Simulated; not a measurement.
# V9Sb2Cs3, r2SCAN: a self-consistent calculation at fixed positions

Program: an electronic-structure code (development build), plane waves with its own PAW datasets. The cell is a known structure type with other elements put in, then strained and with its atoms displaced. It was generated, and needn't be a real material.

## Input

Lengths are in Å, energies in eV and positions fractional. Keys for the starting density, mixing and convergence are left out.

```yaml
crystal:
  lattice:
    - [3.520555, 6.077755, -0.012578]
    - [-3.536451, 6.086932, -0.135459]
    - [0.151361, -0.105279, 8.695773]
  atoms:
    - { symbol: V, position: [0.659914, 0.166828, 0.32071] }
    - { symbol: V, position: [0.18792, 0.68053, 0.336211] }
    - { symbol: V, position: [0.1844, 0.170746, 0.355601] }
    - { symbol: V, position: [0.808938, 0.833572, 0.63516] }
    - { symbol: V, position: [0.834627, 0.321083, 0.651743] }
    - { symbol: V, position: [0.349001, 0.813761, 0.669257] }
    - { symbol: Sb, position: [0.669268, 0.682808, 0.821343] }
    - { symbol: Sb, position: [0.331298, 0.348744, 0.186061] }
    - { symbol: Cs, position: [0.999189, 0.988829, 0.002968] }
    - { symbol: Cs, position: [0.686488, 0.680602, 0.333798] }
    - { symbol: Cs, position: [0.334219, 0.318837, 0.687375] }
    - { symbol: V, position: [0.00223, 0.484484, 0.004365] }
    - { symbol: V, position: [0.515478, 0.992166, 6.9e-05] }
    - { symbol: V, position: [0.499924, 0.493234, 0.997056] }
kpoints:
  mp_grid: { grid: [3, 3, 2], shift: [0.5, 0.0, 0.5] }
magnetization:
  spin_polarized: false
scf:
  occupations: { method: gaussian, width: 0.1261 }
  lower_state_search: "off"
hamiltonian:
  pseudopotentials: { kind: paw }
  xc: r2scan
basis:
  ecutwfc: 500
```

## Result

- Free energy: -56279.1372 eV per cell, -4019.9384 eV per atom (its zero depends on the PAW datasets)
- Energy extrapolated to zero smearing: -56279.0431 eV per cell
- Valence electrons: 174
- k-points at the start of the run: 9
- Spin: not polarised

Electrons near each atom are the smooth valence density's integral over a sphere (radii in Å: V 1.40, Sb 1.40, Cs 1.40). The spheres may overlap, only waves up to 11 Å⁻¹ are summed, and the values aren't ionic charges.

| Atom | Electrons |
|---|---|
| V 1 | 11.85 |
| V 2 | 11.81 |
| V 3 | 11.71 |
| V 4 | 11.79 |
| V 5 | 11.64 |
| V 6 | 11.80 |
| Sb 7 | 13.77 |
| Sb 8 | 13.81 |
| Cs 9 | 6.71 |
| Cs 10 | 6.73 |
| Cs 11 | 6.72 |
| V 12 | 11.84 |
| V 13 | 11.94 |
| V 14 | 11.81 |

Long-wave Fourier components of the smooth valence density, as its integral over the cell times exp(-iG·r), in electrons:

| h k l | d, Å | Re | Im |
|---|---|---|---|
| 0 0 1 | 8.690 | 8.82 | -1.40 |
| 0 1 0 | 6.107 | -11.5 | 1.22 |
| 1 0 0 | 6.097 | -17.3 | 1.21 |
| 1 1 0 | 6.081 | -15.0 | 1.64 |
| 0 1 -1 | 5.099 | 11.2 | -1.64 |
| 1 1 -1 | 5.040 | -39.1 | 4.00 |
| 1 0 1 | 5.033 | -38.3 | -0.82 |
| 1 0 -1 | 4.949 | 13.0 | 1.17 |
| 1 1 1 | 4.927 | 17.8 | 0.13 |
| 0 1 1 | 4.900 | -38.6 | 0.00 |
| 0 0 2 | 4.345 | -9.00 | -0.47 |
| 0 1 -2 | 3.613 | 5.25 | -0.80 |
| 1 1 -2 | 3.576 | -8.97 | -1.11 |
| 1 0 2 | 3.569 | 5.57 | 1.87 |

This state isn't known to be the ground state.
